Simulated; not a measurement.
# TiInAu2, r2SCAN with spin-orbit coupling: a self-consistent calculation at fixed positions

Program: an electronic-structure code (development build), plane waves with its own PAW datasets. The cell is strained, with displaced atoms. It was generated, and needn't be a real material.

## Input

Lengths are in Å, energies in eV and positions fractional. Keys for the starting density, mixing and convergence are left out.

```yaml
crystal:
  lattice:
    - [-0.011649, 3.204234, 3.177973]
    - [3.218856, -0.027269, 3.193593]
    - [3.203914, 3.204912, -0.012327]
  atoms:
    - { symbol: Ti, position: [0.466104, 0.507449, 0.576327], spin: 1, spin_axis: [0.70699, 0.70721, -0.00272] }
    - { symbol: In, position: [0.107537, 0.921132, 0.997259] }
    - { symbol: Au, position: [0.24636, 0.295904, 0.201855] }
    - { symbol: Au, position: [0.72351, 0.80073, 0.722684] }
kpoints:
  mp_grid: { grid: [5, 5, 5], shift: [0.5, 0.0, 0.0] }
magnetization:
  noncollinear: true
  spin_orbit: true
scf:
  occupations: { method: gaussian, width: 0.071 }
hamiltonian:
  pseudopotentials: { kind: paw_fr }
  xc: r2scan
basis:
  ecutwfc: 500
```

## Result

- Free energy: -34381.3389 eV per cell, -8595.3347 eV per atom (its zero depends on the PAW datasets)
- Energy extrapolated to zero smearing: -34381.3367 eV per cell
- Valence electrons: 63
- k-points at the start of the run: 125
- Spin: spinor wavefunctions, with every site's spin moment under 0.01 μB

Electrons near each atom are the smooth valence density's integral over a sphere (radii in Å: Ti 1.40, In 1.40, Au 1.40). The spheres may overlap, only waves up to 11 Å⁻¹ are summed, and the values aren't ionic charges.

| Atom | Electrons |
|---|---|
| Ti 1 | 11.17 |
| In 2 | 12.12 |
| Au 3 | 18.30 |
| Au 4 | 18.28 |

Long-wave Fourier components of the smooth valence density, as its integral over the cell times exp(-iG·r), in electrons:

| h k l | d, Å | Re | Im |
|---|---|---|---|
| 0 1 0 | 3.728 | -0.23 | 4.52 |
| 0 0 1 | 3.705 | 3.18 | 4.54 |
| 1 0 0 | 3.704 | -3.28 | -7.54 |
| 1 1 1 | 3.686 | 0.52 | 1.17 |
| 1 0 1 | 3.218 | -9.75 | -15.1 |
| 0 1 1 | 3.217 | -11.2 | 1.68 |
| 1 1 0 | 3.192 | -8.78 | 5.00 |
| 1 -1 0 | 2.285 | 23.4 | 2.94 |
| 0 1 -1 | 2.276 | 24.7 | -3.91 |
| 1 2 1 | 2.267 | 26.9 | -4.78 |
| 1 1 2 | 2.266 | 25.8 | -0.28 |
| 1 0 -1 | 2.265 | 25.2 | -2.41 |
| 2 1 1 | 2.256 | 26.0 | -2.59 |
| 1 -1 1 | 1.948 | -2.94 | -3.29 |

This state isn't known to be the ground state.
